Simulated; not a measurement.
# Ba2CsCuO6, BLYP: a self-consistent calculation at fixed positions

Program: an electronic-structure code (development build), plane waves with its own PAW datasets. The cell is a known structure type with other elements put in, at an estimated volume. It was generated, and needn't be a real material.

## Input

Lengths are in Å, energies in eV and positions fractional. Keys for the starting density, mixing and convergence are left out.

```yaml
crystal:
  lattice:
    - [0.0, 4.36499913, 4.36499913]
    - [4.36499913, 0.0, 4.36499913]
    - [4.36499913, 4.36499913, 0.0]
  atoms:
    - { symbol: Ba, position: [0.25, 0.25, 0.25] }
    - { symbol: Ba, position: [0.75, 0.75, 0.75] }
    - { symbol: Cs, position: [0.0, 0.0, 0.0] }
    - { symbol: Cu, position: [0.5, 0.5, 0.5] }
    - { symbol: O, position: [0.72814, 0.27186, 0.27186] }
    - { symbol: O, position: [0.27186, 0.72814, 0.27186] }
    - { symbol: O, position: [0.27186, 0.72814, 0.72814] }
    - { symbol: O, position: [0.72814, 0.27186, 0.72814] }
    - { symbol: O, position: [0.27186, 0.27186, 0.72814] }
    - { symbol: O, position: [0.72814, 0.72814, 0.27186] }
kpoints:
  mp_grid: { grid: [4, 4, 4], shift: [0.0, 0.0, 0.0] }
magnetization:
  spin_polarized: false
scf:
  occupations: { method: fermi_dirac, width: 0.0276 }
  lower_state_search: "off"
hamiltonian:
  pseudopotentials: { kind: paw }
  xc: blyp
basis:
  ecutwfc: 420
```

## Result

- Free energy: -27672.3380 eV per cell, -2767.2338 eV per atom (its zero depends on the PAW datasets)
- Energy extrapolated to zero smearing: -27672.3242 eV per cell
- Valence electrons: 84
- k-points at the start of the run: 8
- Spin: not polarised

Electrons near each atom are the smooth valence density's integral over a sphere (radii in Å: Ba 1.40, Cs 1.40, Cu 1.40, O 0.95). The spheres may overlap, only waves up to 11 Å⁻¹ are summed, and the values aren't ionic charges.

| Atom | Electrons |
|---|---|
| Ba 1 | 7.33 |
| Ba 2 | 7.33 |
| Cs 3 | 6.79 |
| Cu 4 | 19.07 |
| O 5 | 5.51 |
| O 6 | 5.51 |
| O 7 | 5.51 |
| O 8 | 5.51 |
| O 9 | 5.51 |
| O 10 | 5.51 |

Long-wave Fourier components of the smooth valence density, as its integral over the cell times exp(-iG·r), in electrons:

| h k l | d, Å | Re | Im |
|---|---|---|---|
| 0 0 1 | 5.040 | -15.6 | 0.00 |
| 0 1 0 | 5.040 | -15.6 | 0.00 |
| 1 0 0 | 5.040 | -15.6 | 0.00 |
| 1 1 1 | 5.040 | -15.6 | 0.00 |
| 0 1 1 | 4.365 | 21.0 | 0.00 |
| 1 0 1 | 4.365 | 21.0 | 0.00 |
| 1 1 0 | 4.365 | 21.0 | 0.00 |
| 0 1 -1 | 3.087 | 16.2 | 0.00 |
| 1 0 -1 | 3.087 | 16.2 | 0.00 |
| 1 1 2 | 3.087 | 16.2 | 0.00 |
| 1 2 1 | 3.087 | 16.2 | 0.00 |
| 1 -1 0 | 3.087 | 16.2 | 0.00 |
| 2 1 1 | 3.087 | 16.2 | 0.00 |
| 0 1 2 | 2.632 | -10.3 | 0.00 |

This state isn't known to be the ground state.
